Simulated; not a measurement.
# Pt6Yb2, r2SCAN: a self-consistent calculation at fixed positions

Program: an electronic-structure code (development build), plane waves with its own PAW datasets. The cell matches entry 1538195 of the Crystallography Open Database, at 0.996 times its volume per atom.

## Input

Lengths are in Å, energies in eV and positions fractional. Keys for the starting density, mixing and convergence are left out.

```yaml
crystal:
  lattice:
    - [4.03479016, 0.0, 0.0]
    - [0.0, 4.03479016, 0.0]
    - [0.0, 0.0, 8.06958032]
  atoms:
    - { symbol: Pt, position: [0.0, 0.5, 0.25], spin: 0.0 }
    - { symbol: Pt, position: [0.0, 0.5, 0.75], spin: 0.0 }
    - { symbol: Pt, position: [0.5, 0.0, 0.25], spin: 0.0 }
    - { symbol: Pt, position: [0.5, 0.0, 0.75], spin: 0.0 }
    - { symbol: Pt, position: [0.5, 0.5, 0.0], spin: 0.0 }
    - { symbol: Pt, position: [0.5, 0.5, 0.5], spin: 0.0 }
    - { symbol: Yb, position: [0.0, 0.0, 0.0], spin: 1.0 }
    - { symbol: Yb, position: [0.0, 0.0, 0.5], spin: 1.0 }
kpoints:
  mp_grid: { grid: [5, 5, 3], shift: [0.5, 0.5, 0.5] }
magnetization:
  spin_polarized: true
scf:
  occupations: { method: fermi_dirac, width: 0.0324 }
hamiltonian:
  pseudopotentials: { kind: paw }
  xc: r2scan
basis:
  ecutwfc: 500
```

## Result

- Free energy: -102839.4541 eV per cell, -12854.9318 eV per atom (its zero depends on the PAW datasets)
- Energy extrapolated to zero smearing: -102839.4331 eV per cell
- Valence electrons: 156
- k-points at the start of the run: 38 (the crystal's symmetry wasn't imposed)
- Spin: collinear
- Total spin moment of the cell: about 1.6 μB

Electrons near each atom are the smooth valence density's integral over a sphere (radii in Å: Pt 1.40, Yb 1.40). The spheres may overlap, only waves up to 11 Å⁻¹ are summed, and the values aren't ionic charges. The spin moments are the program's own, from other spheres that don't overlap.

| Atom | Electrons | Spin moment, μB |
|---|---|---|
| Pt 1 | 17.10 | 0.03 |
| Pt 2 | 17.10 | 0.03 |
| Pt 3 | 17.10 | 0.03 |
| Pt 4 | 17.10 | 0.03 |
| Pt 5 | 17.10 | 0.02 |
| Pt 6 | 17.10 | 0.02 |
| Yb 7 | 22.29 | 0.70 |
| Yb 8 | 22.29 | 0.70 |

Long-wave Fourier components of the smooth valence density, as its integral over the cell times exp(-iG·r), in electrons:

| h k l | d, Å | Re | Im |
|---|---|---|---|
| 0 0 2 | 4.035 | 11.0 | 0.00 |
| 0 1 0 | 4.035 | 11.0 | 0.00 |
| 1 0 0 | 4.035 | 11.0 | 0.00 |
| 0 1 2 | 2.853 | 11.0 | 0.00 |
| 0 1 -2 | 2.853 | 11.0 | 0.00 |
| 1 0 2 | 2.853 | 11.0 | 0.00 |
| 1 0 -2 | 2.853 | 11.0 | 0.00 |
| 1 1 0 | 2.853 | 11.0 | 0.00 |
| 1 -1 0 | 2.853 | 11.0 | 0.00 |
| 1 1 2 | 2.329 | 75.8 | 0.00 |
| 1 1 -2 | 2.329 | 75.8 | 0.00 |
| 1 -1 2 | 2.329 | 75.8 | 0.00 |
| 1 -1 -2 | 2.329 | 75.8 | 0.00 |
| 0 0 4 | 2.017 | 62.7 | 0.00 |

This state isn't known to be the ground state.
